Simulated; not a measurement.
# Br4BiO4, r2SCAN: a self-consistent calculation at fixed positions

Program: an electronic-structure code (development build), plane waves with its own PAW datasets. The system is an isolated atom, molecule or cluster in a periodic box.

## Input

Lengths are in Å, energies in eV and positions fractional. Keys for the starting density, mixing and convergence are left out.

```yaml
crystal:
  lattice:
    - [15.851598, 0.0, 0.0]
    - [0.0, 16.055221, 0.0]
    - [0.0, 0.0, 16.089639]
  atoms:
    - { symbol: Br, position: [0.496432011, 0.485634292, 0.661348887] }
    - { symbol: Bi, position: [0.472308944, 0.550285283, 0.458899842] }
    - { symbol: O, position: [0.419236933, 0.660622894, 0.526952897] }
    - { symbol: O, position: [0.343736596, 0.509523055, 0.492098403] }
    - { symbol: Br, position: [0.500108249, 0.339377106, 0.469414898] }
    - { symbol: O, position: [0.418442554, 0.511403903, 0.338651113] }
    - { symbol: Br, position: [0.651870173, 0.636105925, 0.546322407] }
    - { symbol: O, position: [0.498840706, 0.659223253, 0.381160732] }
    - { symbol: Br, position: [0.656263404, 0.487207916, 0.359212193] }
kpoints:
  mp_grid: { grid: [1, 1, 1], shift: [0.0, 0.0, 0.0] }
magnetization:
  spin_polarized: false
scf:
  occupations: { method: fermi_dirac }
  lower_state_search: "off"
hamiltonian:
  pseudopotentials: { kind: paw }
  xc: r2scan
basis:
  ecutwfc: 500
```

## Result

- Free energy: -25833.9190 eV per cell, -2870.4354 eV per atom (its zero depends on the PAW datasets)
- Energy extrapolated to zero smearing: -25833.4063 eV per cell
- Valence electrons: 67
- k-points at the start of the run: 1
- Spin: not polarised

Electrons near each atom are the smooth valence density's integral over a sphere (radii in Å: Br 1.40, Bi 1.40, O 0.95). The spheres may overlap, only waves up to 11 Å⁻¹ are summed, and the values aren't ionic charges.

| Atom | Electrons |
|---|---|
| Br 1 | 5.74 |
| Bi 2 | 12.59 |
| O 3 | 5.23 |
| O 4 | 5.25 |
| Br 5 | 5.74 |
| O 6 | 5.25 |
| Br 7 | 5.74 |
| O 8 | 5.25 |
| Br 9 | 5.74 |

Long-wave Fourier components of the smooth valence density, as its integral over the cell times exp(-iG·r), in electrons:

| h k l | d, Å | Re | Im |
|---|---|---|---|
| 0 0 1 | 16.090 | -54.3 | -11.0 |
| 0 1 0 | 16.055 | -53.5 | 13.6 |
| 1 0 0 | 15.852 | -55.0 | -2.47 |
| 0 1 1 | 11.365 | 44.0 | -2.73 |
| 0 1 -1 | 11.365 | 40.7 | -21.3 |
| 1 0 1 | 11.292 | 44.4 | 11.9 |
| 1 0 -1 | 11.292 | 44.5 | -5.44 |
| 1 1 0 | 11.280 | 43.6 | -7.73 |
| 1 -1 0 | 11.280 | 43.3 | 13.6 |
| 1 1 1 | 9.236 | -37.0 | -2.52 |
| 1 1 -1 | 9.236 | -31.7 | 13.8 |
| 1 -1 1 | 9.236 | -31.9 | -18.1 |
| 1 -1 -1 | 9.236 | -36.5 | -7.44 |
| 0 0 2 | 8.045 | 27.4 | 15.5 |

This state isn't known to be the ground state.
